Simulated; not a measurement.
# Cs2TlNaF6, PBEsol: a self-consistent calculation at fixed positions

Program: an electronic-structure code (development build), plane waves with its own PAW datasets. The cell is a known structure type with other elements put in, at an estimated volume. It was generated, and needn't be a real material.

## Input

Lengths are in Å, energies in eV and positions fractional. Keys for the starting density, mixing and convergence are left out.

```yaml
crystal:
  lattice:
    - [0.0, 4.512196, 4.512196]
    - [4.512196, 0.0, 4.512196]
    - [4.512196, 4.512196, 0.0]
  atoms:
    - { symbol: Cs, position: [0.25, 0.25, 0.25] }
    - { symbol: Cs, position: [0.75, 0.75, 0.75] }
    - { symbol: Tl, position: [0.0, 0.0, 0.0] }
    - { symbol: Na, position: [0.5, 0.5, 0.5] }
    - { symbol: F, position: [0.771, 0.229, 0.229] }
    - { symbol: F, position: [0.229, 0.771, 0.229] }
    - { symbol: F, position: [0.229, 0.771, 0.771] }
    - { symbol: F, position: [0.771, 0.229, 0.771] }
    - { symbol: F, position: [0.229, 0.229, 0.771] }
    - { symbol: F, position: [0.771, 0.771, 0.229] }
kpoints:
  mp_grid: { grid: [4, 4, 4], shift: [0.0, 0.0, 0.0] }
magnetization:
  spin_polarized: false
scf:
  occupations: { method: fermi_dirac }
  lower_state_search: "off"
hamiltonian:
  pseudopotentials: { kind: paw }
  xc: pbesol
basis:
  ecutwfc: 420
```

## Result

- Free energy: -28753.0660 eV per cell, -2875.3066 eV per atom (its zero depends on the PAW datasets)
- Energy extrapolated to zero smearing: -28753.0660 eV per cell
- Valence electrons: 82
- k-points at the start of the run: 8
- Spin: not polarised

Electrons near each atom are the smooth valence density's integral over a sphere (radii in Å: Cs 1.40, Tl 1.40, Na 1.40, F 0.96). The spheres may overlap, only waves up to 11 Å⁻¹ are summed, and the values aren't ionic charges.

| Atom | Electrons |
|---|---|
| Cs 1 | 6.69 |
| Cs 2 | 6.69 |
| Tl 3 | 11.72 |
| Na 4 | 8.24 |
| F 5 | 6.70 |
| F 6 | 6.70 |
| F 7 | 6.70 |
| F 8 | 6.70 |
| F 9 | 6.70 |
| F 10 | 6.70 |

Long-wave Fourier components of the smooth valence density, as the integral over the cell of the density times exp(-iG·r), in electrons:

| h k l | d, Å | Re | Im |
|---|---|---|---|
| 0 0 1 | 5.210 | 7.41 | 0.00 |
| 0 1 0 | 5.210 | 7.41 | 0.00 |
| 1 0 0 | 5.210 | 7.41 | 0.00 |
| 1 1 1 | 5.210 | 7.41 | 0.00 |
| 0 1 1 | 4.512 | 19.5 | 0.00 |
| 1 0 1 | 4.512 | 19.5 | 0.00 |
| 1 1 0 | 4.512 | 19.5 | 0.00 |
| 0 1 -1 | 3.191 | 10.2 | 0.00 |
| 1 0 -1 | 3.191 | 10.2 | 0.00 |
| 1 1 2 | 3.191 | 10.2 | 0.00 |
| 1 -1 0 | 3.191 | 10.2 | 0.00 |
| 1 2 1 | 3.191 | 10.2 | 0.00 |
| 2 1 1 | 3.191 | 10.2 | 0.00 |
| 0 1 2 | 2.721 | -1.46 | 0.00 |

This state isn't known to be the ground state.
